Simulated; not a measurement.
# O6Pb2CuMg, PBE: a self-consistent calculation at fixed positions

Program: an electronic-structure code (development build), plane waves with its own PAW datasets. The cell is a known structure type with other elements put in, at an estimated volume. It was generated, and needn't be a real material.

## Input

Lengths are in Å, energies in eV and positions fractional. Keys for the starting density, mixing and convergence are left out.

```yaml
crystal:
  lattice:
    - [0.0, 3.814791, 3.814791]
    - [3.814791, 0.0, 3.814791]
    - [3.814791, 3.814791, 0.0]
  atoms:
    - { symbol: O, position: [0.7393, 0.2607, 0.2607] }
    - { symbol: O, position: [0.2607, 0.7393, 0.2607] }
    - { symbol: O, position: [0.2607, 0.7393, 0.7393] }
    - { symbol: O, position: [0.7393, 0.2607, 0.7393] }
    - { symbol: O, position: [0.2607, 0.2607, 0.7393] }
    - { symbol: O, position: [0.7393, 0.7393, 0.2607] }
    - { symbol: Pb, position: [0.25, 0.25, 0.25] }
    - { symbol: Pb, position: [0.75, 0.75, 0.75] }
    - { symbol: Cu, position: [0.5, 0.5, 0.5] }
    - { symbol: Mg, position: [0.0, 0.0, 0.0] }
kpoints:
  mp_grid: { grid: [4, 4, 4], shift: [0.0, 0.0, 0.0] }
magnetization:
  spin_polarized: false
scf:
  occupations: { method: fermi_dirac }
  lower_state_search: "off"
hamiltonian:
  pseudopotentials: { kind: paw }
  xc: pbe
basis:
  ecutwfc: 420
```

## Result

- Free energy: -35759.3920 eV per cell, -3575.9392 eV per atom (its zero depends on the PAW datasets)
- Energy extrapolated to zero smearing: -35759.2965 eV per cell
- Valence electrons: 93
- k-points at the start of the run: 8
- Spin: not polarised

Electrons near each atom are the smooth valence density's integral over a sphere (radii in Å: O 0.95, Pb 1.40, Cu 1.40, Mg 1.40). The spheres may overlap, only waves up to 11 Å⁻¹ are summed, and the values aren't ionic charges.

| Atom | Electrons |
|---|---|
| O 1 | 5.63 |
| O 2 | 5.63 |
| O 3 | 5.63 |
| O 4 | 5.63 |
| O 5 | 5.63 |
| O 6 | 5.63 |
| Pb 7 | 11.78 |
| Pb 8 | 11.78 |
| Cu 9 | 20.77 |
| Mg 10 | 10.20 |

Long-wave Fourier components of the smooth valence density, as its integral over the cell times exp(-iG·r), in electrons:

| h k l | d, Å | Re | Im |
|---|---|---|---|
| 0 1 0 | 4.405 | -10.2 | 0.00 |
| 1 0 0 | 4.405 | -10.2 | 0.00 |
| 0 0 1 | 4.405 | -10.2 | 0.00 |
| 1 1 1 | 4.405 | -10.2 | 0.00 |
| 0 1 1 | 3.815 | 15.3 | 0.00 |
| 1 0 1 | 3.815 | 15.3 | 0.00 |
| 1 1 0 | 3.815 | 15.3 | 0.00 |
| 1 -1 0 | 2.697 | 25.4 | 0.00 |
| 0 1 -1 | 2.697 | 25.4 | 0.00 |
| 1 0 -1 | 2.697 | 25.4 | 0.00 |
| 1 2 1 | 2.697 | 25.4 | 0.00 |
| 2 1 1 | 2.697 | 25.4 | 0.00 |
| 1 1 2 | 2.697 | 25.4 | 0.00 |
| 1 2 0 | 2.300 | -5.68 | 0.00 |

This state isn't known to be the ground state.
